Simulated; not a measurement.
# H6Ge6Zr, r2SCAN: a self-consistent calculation at fixed positions

Program: an electronic-structure code (development build), plane waves with its own PAW datasets. The cell is a known structure type with other elements put in, at an estimated volume. It was generated, and needn't be a real material.

## Input

Lengths are in Å, energies in eV and positions fractional. Keys for the starting density, mixing and convergence are left out.

```yaml
crystal:
  lattice:
    - [2.362881, 4.092628, 0.0]
    - [-2.362881, 4.092628, 0.0]
    - [0.0, 0.0, 7.447992]
  atoms:
    - { symbol: H, position: [0.5, 0.5, 0.252] }
    - { symbol: H, position: [0.5, 0.0, 0.252] }
    - { symbol: H, position: [0.0, 0.5, 0.252] }
    - { symbol: H, position: [0.0, 0.5, 0.748] }
    - { symbol: H, position: [0.5, 0.0, 0.748] }
    - { symbol: H, position: [0.5, 0.5, 0.748] }
    - { symbol: Ge, position: [0.3333, 0.3334, 0.5] }
    - { symbol: Ge, position: [0.6666, 0.6667, 0.5] }
    - { symbol: Zr, position: [0.0, 0.0, 0.5] }
    - { symbol: Ge, position: [0.0, 0.0, 0.163] }
    - { symbol: Ge, position: [0.0, 0.0, 0.837] }
    - { symbol: Ge, position: [0.3333, 0.3334, 0.0] }
    - { symbol: Ge, position: [0.6666, 0.6667, 0.0] }
kpoints:
  mp_grid: { grid: [5, 5, 3], shift: [0.0, 0.0, 0.5] }
magnetization:
  spin_polarized: false
scf:
  occupations: { method: fermi_dirac, width: 0.0444 }
  lower_state_search: "off"
hamiltonian:
  pseudopotentials: { kind: paw }
  xc: r2scan
basis:
  ecutwfc: 500
```

## Result

- Free energy: -30096.3363 eV per cell, -2315.1028 eV per atom (its zero depends on the PAW datasets)
- Energy extrapolated to zero smearing: -30096.3164 eV per cell
- Valence electrons: 102
- k-points at the start of the run: 18
- Spin: not polarised

Electrons near each atom are the smooth valence density's integral over a sphere (radii in Å: H 0.66, Ge 1.40, Zr 1.40). The spheres may overlap, only waves up to 11 Å⁻¹ are summed, and the values aren't ionic charges.

| Atom | Electrons |
|---|---|
| H 1 | 0.56 |
| H 2 | 0.56 |
| H 3 | 0.56 |
| H 4 | 0.56 |
| H 5 | 0.56 |
| H 6 | 0.56 |
| Ge 7 | 13.13 |
| Ge 8 | 13.13 |
| Zr 9 | 10.39 |
| Ge 10 | 12.97 |
| Ge 11 | 12.97 |
| Ge 12 | 12.85 |
| Ge 13 | 12.85 |

Long-wave Fourier components of the smooth valence density, as its integral over the cell times exp(-iG·r), in electrons:

| h k l | d, Å | Re | Im |
|---|---|---|---|
| 0 0 1 | 7.448 | 2.82 | 0.00 |
| 0 1 0 | 4.093 | 6.35 | 0.01 |
| 1 0 0 | 4.093 | 6.35 | -0.01 |
| 1 1 0 | 4.093 | 6.36 | 0.00 |
| 0 0 2 | 3.724 | 36.1 | 0.00 |
| 0 1 1 | 3.587 | 3.88 | 0.00 |
| 0 1 -1 | 3.587 | 3.88 | 0.00 |
| 1 0 1 | 3.587 | 3.88 | 0.00 |
| 1 0 -1 | 3.587 | 3.88 | 0.00 |
| 1 1 1 | 3.587 | 3.88 | 0.00 |
| 1 1 -1 | 3.587 | 3.88 | 0.00 |
| 0 1 2 | 2.754 | -20.2 | 0.01 |
| 0 1 -2 | 2.754 | -20.2 | 0.01 |
| 1 0 2 | 2.754 | -20.2 | -0.01 |

This state isn't known to be the ground state.
